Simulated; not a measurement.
# Mo3LiEu, revPBE: a self-consistent calculation at fixed positions

Program: an electronic-structure code (development build), plane waves with its own PAW datasets. The cell is a known structure type with other elements put in, at an estimated volume. It was generated, and needn't be a real material.

## Input

Lengths are in Å, energies in eV and positions fractional. Keys for the starting density, mixing and convergence are left out.

```yaml
crystal:
  lattice:
    - [4.284885, 0.0, 0.0]
    - [0.0, 4.284885, 0.0]
    - [0.0, 0.0, 4.284885]
  atoms:
    - { symbol: Mo, position: [0.5, 0.0, 0.0] }
    - { symbol: Mo, position: [0.0, 0.5, 0.0] }
    - { symbol: Mo, position: [0.0, 0.0, 0.5] }
    - { symbol: Li, position: [0.0, 0.0, 0.0] }
    - { symbol: Eu, position: [0.5, 0.5, 0.5] }
kpoints:
  mp_grid: { grid: [4, 4, 4], shift: [0.5, 0.5, 0.5] }
magnetization:
  spin_polarized: false
scf:
  occupations: { method: fermi_dirac, width: 0.0465 }
  lower_state_search: "off"
hamiltonian:
  pseudopotentials: { kind: paw }
  xc: revpbe
basis:
  ecutwfc: 420
```

## Result

- Free energy: -23849.1853 eV per cell, -4769.8371 eV per atom (its zero depends on the PAW datasets)
- Energy extrapolated to zero smearing: -23849.1188 eV per cell
- Valence electrons: 62
- k-points at the start of the run: 4
- Spin: not polarised

Electrons near each atom are the smooth valence density's integral over a sphere (radii in Å: Mo 1.40, Li 1.40, Eu 1.40). The spheres may overlap, only waves up to 11 Å⁻¹ are summed, and the values aren't ionic charges.

| Atom | Electrons |
|---|---|
| Mo 1 | 12.72 |
| Mo 2 | 12.72 |
| Mo 3 | 12.72 |
| Li 4 | 5.85 |
| Eu 5 | 15.08 |

Long-wave Fourier components of the smooth valence density, as its integral over the cell times exp(-iG·r), in electrons:

| h k l | d, Å | Re | Im |
|---|---|---|---|
| 0 0 1 | 4.285 | 0.17 | 0.00 |
| 0 1 0 | 4.285 | 0.17 | 0.00 |
| 1 0 0 | 4.285 | 0.17 | 0.00 |
| 0 1 1 | 3.030 | 3.90 | 0.00 |
| 0 1 -1 | 3.030 | 3.90 | 0.00 |
| 1 0 1 | 3.030 | 3.90 | 0.00 |
| 1 0 -1 | 3.030 | 3.90 | 0.00 |
| 1 1 0 | 3.030 | 3.90 | 0.00 |
| 1 -1 0 | 3.030 | 3.90 | 0.00 |
| 1 1 1 | 2.474 | -24.4 | 0.00 |
| 1 1 -1 | 2.474 | -24.4 | 0.00 |
| 1 -1 1 | 2.474 | -24.4 | 0.00 |
| 1 -1 -1 | 2.474 | -24.4 | 0.00 |
| 0 0 2 | 2.142 | 22.6 | 0.00 |

This state isn't known to be the ground state.
